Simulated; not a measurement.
# PdO2Li2, PBE: a self-consistent calculation at fixed positions

Program: an electronic-structure code (development build), plane waves with its own PAW datasets. The cell is a known structure type with other elements put in, at an estimated volume. It was generated, and needn't be a real material.

## Input

Lengths are in Å, energies in eV and positions fractional. Keys for the starting density, mixing and convergence are left out.

```yaml
crystal:
  lattice:
    - [0.0, 2.753499, 0.0]
    - [4.169775, 0.0, 0.0]
    - [2.084888, 1.37675, -4.530078]
  atoms:
    - { symbol: Pd, position: [0.0, 0.0, 0.0] }
    - { symbol: O, position: [0.3627, 0.8627, 0.2746] }
    - { symbol: O, position: [0.6373, 0.1373, 0.7254] }
    - { symbol: Li, position: [0.35758, 0.35758, 0.28484] }
    - { symbol: Li, position: [0.64242, 0.64242, 0.71516] }
kpoints:
  mp_grid: { grid: [7, 5, 4], shift: [0.5, 0.5, 0.0] }
magnetization:
  spin_polarized: false
scf:
  occupations: { method: fermi_dirac }
  lower_state_search: "off"
hamiltonian:
  pseudopotentials: { kind: paw }
  xc: pbe
basis:
  ecutwfc: 420
```

## Result

- Free energy: -8516.7106 eV per cell, -1703.3421 eV per atom (its zero depends on the PAW datasets)
- Energy extrapolated to zero smearing: -8516.7101 eV per cell
- Valence electrons: 36
- k-points at the start of the run: 71
- Spin: not polarised

Electrons near each atom are the smooth valence density's integral over a sphere (radii in Å: Pd 1.40, O 0.95, Li 1.40). The spheres may overlap, only waves up to 11 Å⁻¹ are summed, and the values aren't ionic charges.

| Atom | Electrons |
|---|---|
| Pd 1 | 18.76 |
| O 2 | 5.83 |
| O 3 | 5.83 |
| Li 4 | 2.94 |
| Li 5 | 2.94 |

Long-wave Fourier components of the smooth valence density, as its integral over the cell times exp(-iG·r), in electrons:

| h k l | d, Å | Re | Im |
|---|---|---|---|
| 0 0 1 | 4.530 | 11.9 | 0.00 |
| 0 1 0 | 3.788 | 17.4 | 0.00 |
| 0 1 1 | 3.788 | 17.4 | 0.00 |
| 1 0 0 | 2.635 | 2.93 | 0.00 |
| 1 0 1 | 2.635 | 2.93 | 0.00 |
| 0 1 2 | 2.446 | 6.02 | 0.00 |
| 0 1 -1 | 2.446 | 6.02 | 0.00 |
| 1 -1 0 | 2.298 | 4.97 | 0.00 |
| 1 1 1 | 2.298 | 4.97 | 0.00 |
| 0 0 2 | 2.265 | -0.74 | 0.00 |
| 0 2 1 | 2.085 | 16.8 | 0.00 |
| 1 -1 -1 | 2.049 | 8.05 | 0.00 |
| 1 1 0 | 2.049 | 8.05 | 0.00 |
| 1 1 2 | 2.049 | 8.05 | 0.00 |

This state isn't known to be the ground state.
